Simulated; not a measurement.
# FeMnSi, PBE: a self-consistent calculation at fixed positions

Program: an electronic-structure code (development build), plane waves with its own PAW datasets. The cell is a known structure type with other elements put in, at an estimated volume, with no exact symmetry. It was generated, and needn't be a real material.

## Input

Lengths are in Å, energies in eV and positions fractional. Keys for the starting density, mixing and convergence are left out.

```yaml
crystal:
  lattice:
    - [2.69194168, -0.01652757, -0.1977025]
    - [-1.32249186, 2.45525446, 0.07396708]
    - [-0.1769023, 0.17154454, 6.71959363]
  atoms:
    - { symbol: Fe, position: [0.000718167, 0.999637261, 0.006249731], spin: 3.14, spin_axis: [-0.29586, -0.08692, -0.95127] }
    - { symbol: Mn, position: [0.347499058, 0.679526713, 0.306168288], spin: 3.53, spin_axis: [0.39745, 0.89436, -0.20533] }
    - { symbol: Si, position: [0.677124973, 0.330861845, 0.67062845] }
kpoints:
  mp_grid: { grid: [7, 7, 3], shift: [0.0, 0.0, 0.5] }
magnetization:
  noncollinear: true
  spin_orbit: false
scf:
  occupations: { method: gaussian, width: 0.1386 }
hamiltonian:
  pseudopotentials: { kind: paw }
  xc: pbe
basis:
  ecutwfc: 420
```

## Result

The moments were held by a constraint that the input above leaves out: spin_locking {"lock_directions": true}.

- Free energy: -9014.1876 eV per cell, -3004.7292 eV per atom (its zero depends on the PAW datasets)
- Energy extrapolated to zero smearing: -9014.1707 eV per cell
- Valence electrons: 35
- k-points at the start of the run: 74
- Spin: spinor wavefunctions
- Total spin moment of the cell: about (0.5, 2.5, -3.0) μB

Electrons near each atom are the smooth valence density's integral over a sphere (radii in Å: Fe 1.40, Mn 1.40, Si 1.40). The spheres may overlap, only waves up to 11 Å⁻¹ are summed, and the values aren't ionic charges. The spin moments are the program's own, under a smooth weight round each atom that overlaps its neighbours', so an atom can show some of a neighbour's spin and they needn't add up to the total.

| Atom | Electrons | Spin moment (x, y, z), μB |
|---|---|---|
| Fe 1 | 15.56 | -0.69, -0.19, -2.26 |
| Mn 2 | 14.39 | 1.15, 2.58, -0.59 |
| Si 3 | 3.22 | -0.01, -0.02, 0.01 |

Long-wave Fourier components of the smooth valence density, as its integral over the cell times exp(-iG·r), in electrons:

| h k l | d, Å | Re | Im |
|---|---|---|---|
| 0 0 1 | 6.690 | 8.58 | -10.8 |
| 0 0 2 | 3.345 | 2.88 | 5.02 |
| 0 1 0 | 2.447 | 5.89 | 7.74 |
| 1 0 0 | 2.360 | 4.52 | -6.86 |
| 1 -1 0 | 2.349 | 5.16 | 7.21 |
| 0 1 1 | 2.310 | 18.3 | 0.41 |
| 0 1 -1 | 2.287 | 3.33 | -5.41 |
| 1 -1 -1 | 2.285 | 3.81 | -5.89 |
| 1 0 -1 | 2.284 | 17.9 | -1.86 |
| 0 0 3 | 2.230 | 16.5 | 2.98 |
| 1 0 1 | 2.172 | 4.29 | 6.12 |
| 1 -1 1 | 2.153 | 16.9 | 0.88 |
| 1 -1 -2 | 2.014 | 15.5 | -1.98 |
| 1 0 -2 | 2.006 | 7.65 | 8.08 |
